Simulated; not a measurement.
# Sc2Fe4, LDA: a self-consistent calculation at fixed positions

Program: an electronic-structure code (development build), plane waves with its own PAW datasets. The cell is strained, with displaced atoms. It was generated, and needn't be a real material.

## Input

Lengths are in Å, energies in eV and positions fractional. Keys for the starting density, mixing and convergence are left out.

```yaml
crystal:
  lattice:
    - [0.025208, 3.440738, 3.473298]
    - [3.512264, 0.005939, 3.492567]
    - [3.514876, 3.46262, 0.003327]
  atoms:
    - { symbol: Sc, position: [0.00112, 0.01037, 0.994757] }
    - { symbol: Sc, position: [0.256216, 0.244862, 0.242441] }
    - { symbol: Fe, position: [0.628903, 0.623311, 0.621286], spin: 4, spin_axis: [1.0, 0.0, 0.0] }
    - { symbol: Fe, position: [0.126292, 0.62581, 0.621322], spin: 4, spin_axis: [-0.5, 0.86602, 0.0] }
    - { symbol: Fe, position: [0.618729, 0.63714, 0.112451], spin: 4, spin_axis: [-0.49999, -0.86603, 0.0] }
    - { symbol: Fe, position: [0.612171, 0.131911, 0.629567], spin: 4, spin_axis: [1.0, 1.0e-05, 0.0] }
kpoints:
  mp_grid: { grid: [5, 5, 5], shift: [0.0, 0.5, 0.5] }
magnetization:
  noncollinear: true
  spin_orbit: false
scf:
  occupations: { method: fermi_dirac }
hamiltonian:
  pseudopotentials: { kind: paw }
  xc: lda
basis:
  ecutwfc: 420
```

## Result

- Free energy: -21859.6427 eV per cell, -3643.2738 eV per atom (its zero depends on the PAW datasets)
- Energy extrapolated to zero smearing: -21859.5555 eV per cell
- Valence electrons: 86
- k-points at the start of the run: 63
- Spin: spinor wavefunctions
- Total spin moment of the cell: about (-1.4, -4.9, 0.0) μB

Electrons near each atom are the smooth valence density's integral over a sphere (radii in Å: Sc 1.40, Fe 1.40). The spheres may overlap, only waves up to 11 Å⁻¹ are summed, and the values aren't ionic charges. The spin moments are the program's own, under a smooth weight round each atom that overlaps its neighbours', so an atom can show some of a neighbour's spin and they needn't add up to the total.

| Atom | Electrons | Spin moment (x, y, z), μB |
|---|---|---|
| Sc 1 | 9.72 | 0.07, 0.25, 0.00 |
| Sc 2 | 9.71 | 0.07, 0.25, 0.00 |
| Fe 3 | 16.00 | -0.41, -1.42, 0.00 |
| Fe 4 | 16.02 | -0.41, -1.41, 0.00 |
| Fe 5 | 16.01 | -0.40, -1.41, 0.00 |
| Fe 6 | 16.02 | -0.40, -1.39, 0.00 |

Long-wave Fourier components of the smooth valence density, as the integral over the cell of the density times exp(-iG·r), in electrons:

| h k l | d, Å | Re | Im |
|---|---|---|---|
| 1 1 1 | 4.028 | -10.6 | -11.5 |
| 0 0 1 | 4.023 | -9.83 | 11.6 |
| 0 1 0 | 4.019 | -10.2 | 10.5 |
| 1 0 0 | 3.989 | -12.0 | 9.68 |
| 0 1 1 | 3.501 | 1.54 | -0.82 |
| 1 1 0 | 3.481 | -0.95 | -0.47 |
| 1 0 1 | 3.449 | -1.02 | 0.05 |
| 1 2 1 | 2.477 | 10.5 | -0.31 |
| 1 1 2 | 2.467 | 10.5 | -0.99 |
| 1 0 -1 | 2.461 | 10.4 | 0.67 |
| 0 1 -1 | 2.456 | 10.5 | 0.70 |
| 1 -1 0 | 2.447 | 10.3 | -0.47 |
| 2 1 1 | 2.444 | 10.3 | 1.60 |
| 1 2 2 | 2.115 | 17.3 | -17.1 |

This state isn't known to be the ground state.
